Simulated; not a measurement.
# Dy2O4H4, r2SCAN +U: a self-consistent calculation at fixed positions

Program: an electronic-structure code (development build), plane waves with its own PAW datasets. The cell is a known structure type with other elements put in, at an estimated volume. It was generated, and needn't be a real material.

## Input

Lengths are in Å, energies in eV and positions fractional. Keys for the starting density, mixing and convergence are left out.

```yaml
crystal:
  lattice:
    - [3.21358967, 0.0, 0.0]
    - [1.60679484, -5.77543327, 0.0]
    - [0.0, 0.0, -5.73170707]
  atoms:
    - { symbol: Dy, position: [0.182, 0.636, 0.75], spin: 5.0 }
    - { symbol: Dy, position: [0.818, 0.364, 0.25], spin: -5.0 }
    - { symbol: O, position: [0.5583, 0.8834, 0.7466] }
    - { symbol: O, position: [0.4417, 0.1166, 0.2466] }
    - { symbol: O, position: [0.7994, 0.4012, 0.8033] }
    - { symbol: O, position: [0.2006, 0.5988, 0.3033] }
    - { symbol: H, position: [0.5058, 0.9884, 0.5882] }
    - { symbol: H, position: [0.4942, 0.0116, 0.0882] }
    - { symbol: H, position: [0.9001, 0.1998, 0.8086] }
    - { symbol: H, position: [0.0999, 0.8002, 0.3086] }
kpoints:
  mp_grid: { grid: [6, 3, 3], shift: [0.5, 0.0, 0.5] }
magnetization:
  spin_polarized: true
scf:
  occupations: { method: cold, width: 0.0166 }
hamiltonian:
  pseudopotentials: { kind: paw }
  xc: r2scan
  hubbard:
    projectors: all-electron-ortho-atomic
    sites: [{ species: Dy, l: f, u_eff: 4.31 }]
basis:
  ecutwfc: 500
```

## Result

- Free energy: -23577.1589 eV per cell, -2357.7159 eV per atom (its zero depends on the PAW datasets)
- Energy extrapolated to zero smearing: -23577.1588 eV per cell
- Valence electrons: 68
- k-points at the start of the run: 27
- Spin: collinear
- Total spin moment of the cell: about 0.0 μB

Electrons near each atom are the smooth valence density's integral over a sphere (radii in Å: Dy 1.40, O 0.95, H 0.66). The spheres may overlap, only waves up to 11 Å⁻¹ are summed, and the values aren't ionic charges. The spin moments are the program's own, from other spheres that don't overlap.

| Atom | Electrons | Spin moment, μB |
|---|---|---|
| Dy 1 | 18.33 | 4.33 |
| Dy 2 | 18.33 | -4.33 |
| O 3 | 5.85 | 0.00 |
| O 4 | 5.85 | 0.00 |
| O 5 | 5.83 | 0.00 |
| O 6 | 5.83 | 0.00 |
| H 7 | 0.78 | 0.00 |
| H 8 | 0.78 | 0.00 |
| H 9 | 0.67 | 0.00 |
| H 10 | 0.67 | 0.00 |

Long-wave Fourier components of the smooth valence density, as its integral over the cell times exp(-iG·r), in electrons:

| h k l | d, Å | Re | Im |
|---|---|---|---|
| 0 1 0 | 5.775 | -21.2 | 0.00 |
| 0 1 1 | 4.068 | -23.0 | -2.71 |
| 0 1 -1 | 4.068 | 23.0 | -2.71 |
| 1 0 0 | 3.096 | 4.70 | 0.00 |
| 1 1 0 | 3.096 | 4.70 | 0.00 |
| 0 2 0 | 2.888 | 0.63 | 0.00 |
| 0 0 2 | 2.866 | -40.9 | 4.84 |
| 1 0 1 | 2.724 | 10.5 | 2.71 |
| 1 0 -1 | 2.724 | -10.5 | 2.71 |
| 1 1 1 | 2.724 | -10.5 | -2.72 |
| 1 1 -1 | 2.724 | 10.5 | -2.72 |
| 0 2 1 | 2.579 | 7.52 | 2.09 |
| 0 2 -1 | 2.579 | -7.52 | 2.09 |
| 0 1 2 | 2.567 | 14.2 | -4.92 |

This state isn't known to be the ground state. An open f shell has many self-consistent states, and a run often ends in a higher one.
